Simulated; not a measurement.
# Te4Cs4Mn2, PBE: a self-consistent calculation at fixed positions

Program: an electronic-structure code (development build), plane waves with its own PAW datasets. The cell is a known structure type with other elements put in, then strained and with its atoms displaced. It was generated, and needn't be a real material.

## Input

Lengths are in Å, energies in eV and positions fractional. Keys for the starting density, mixing and convergence are left out.

```yaml
crystal:
  lattice:
    - [0.012951, 0.014343, 6.717916]
    - [7.600372, 0.013555, 0.014647]
    - [3.80622, 6.997878, -3.336665]
  atoms:
    - { symbol: Te, position: [0.913104, 0.293263, 0.797651] }
    - { symbol: Te, position: [0.105487, 0.722611, 0.206435] }
    - { symbol: Te, position: [0.605033, 0.090196, 0.200325] }
    - { symbol: Te, position: [0.423971, 0.911261, 0.813054] }
    - { symbol: Cs, position: [0.124076, 0.213199, 0.281956] }
    - { symbol: Cs, position: [0.85144, 0.811914, 0.704569] }
    - { symbol: Cs, position: [0.347415, 0.502037, 0.706592] }
    - { symbol: Cs, position: [0.654549, 0.505093, 0.299224] }
    - { symbol: Mn, position: [0.246978, 0.986176, 0.002089] }
    - { symbol: Mn, position: [0.732731, 0.023111, 0.000403] }
kpoints:
  mp_grid: { grid: [3, 3, 3], shift: [0.5, 0.0, 0.0] }
magnetization:
  spin_polarized: false
scf:
  occupations: { method: fermi_dirac, width: 0.0123 }
  lower_state_search: "off"
hamiltonian:
  pseudopotentials: { kind: paw }
  xc: pbe
basis:
  ecutwfc: 420
```

## Result

- Free energy: -58403.4587 eV per cell, -5840.3459 eV per atom (its zero depends on the PAW datasets)
- Energy extrapolated to zero smearing: -58403.4556 eV per cell
- Valence electrons: 130
- k-points at the start of the run: 14
- Spin: not polarised

Electrons near each atom are the smooth valence density's integral over a sphere (radii in Å: Te 1.40, Cs 1.40, Mn 1.40). The spheres may overlap, only waves up to 11 Å⁻¹ are summed, and the values aren't ionic charges.

| Atom | Electrons |
|---|---|
| Te 1 | 14.22 |
| Te 2 | 14.23 |
| Te 3 | 14.27 |
| Te 4 | 14.25 |
| Cs 5 | 6.72 |
| Cs 6 | 6.72 |
| Cs 7 | 6.72 |
| Cs 8 | 6.72 |
| Mn 9 | 14.42 |
| Mn 10 | 14.49 |

Long-wave Fourier components of the smooth valence density, as its integral over the cell times exp(-iG·r), in electrons:

| h k l | d, Å | Re | Im |
|---|---|---|---|
| 0 0 1 | 6.998 | 38.5 | -0.81 |
| 0 1 1 | 6.689 | 36.7 | -1.97 |
| 0 1 0 | 6.669 | 35.6 | -0.63 |
| 1 0 0 | 6.066 | -0.58 | 1.43 |
| 1 0 -1 | 6.046 | -2.24 | 0.18 |
| 1 1 0 | 5.043 | 0.98 | -0.11 |
| 1 -1 -1 | 5.024 | -1.48 | -0.49 |
| 1 1 1 | 4.102 | 25.4 | -4.90 |
| 1 -1 0 | 4.083 | -30.5 | 3.27 |
| 1 1 -1 | 4.081 | -24.8 | 2.64 |
| 1 -1 -2 | 4.080 | 22.5 | -0.93 |
| 0 1 2 | 3.982 | 26.7 | -0.72 |
| 0 1 -1 | 3.970 | 29.3 | 0.08 |
| 1 0 1 | 3.840 | -2.90 | -1.35 |

This state isn't known to be the ground state.
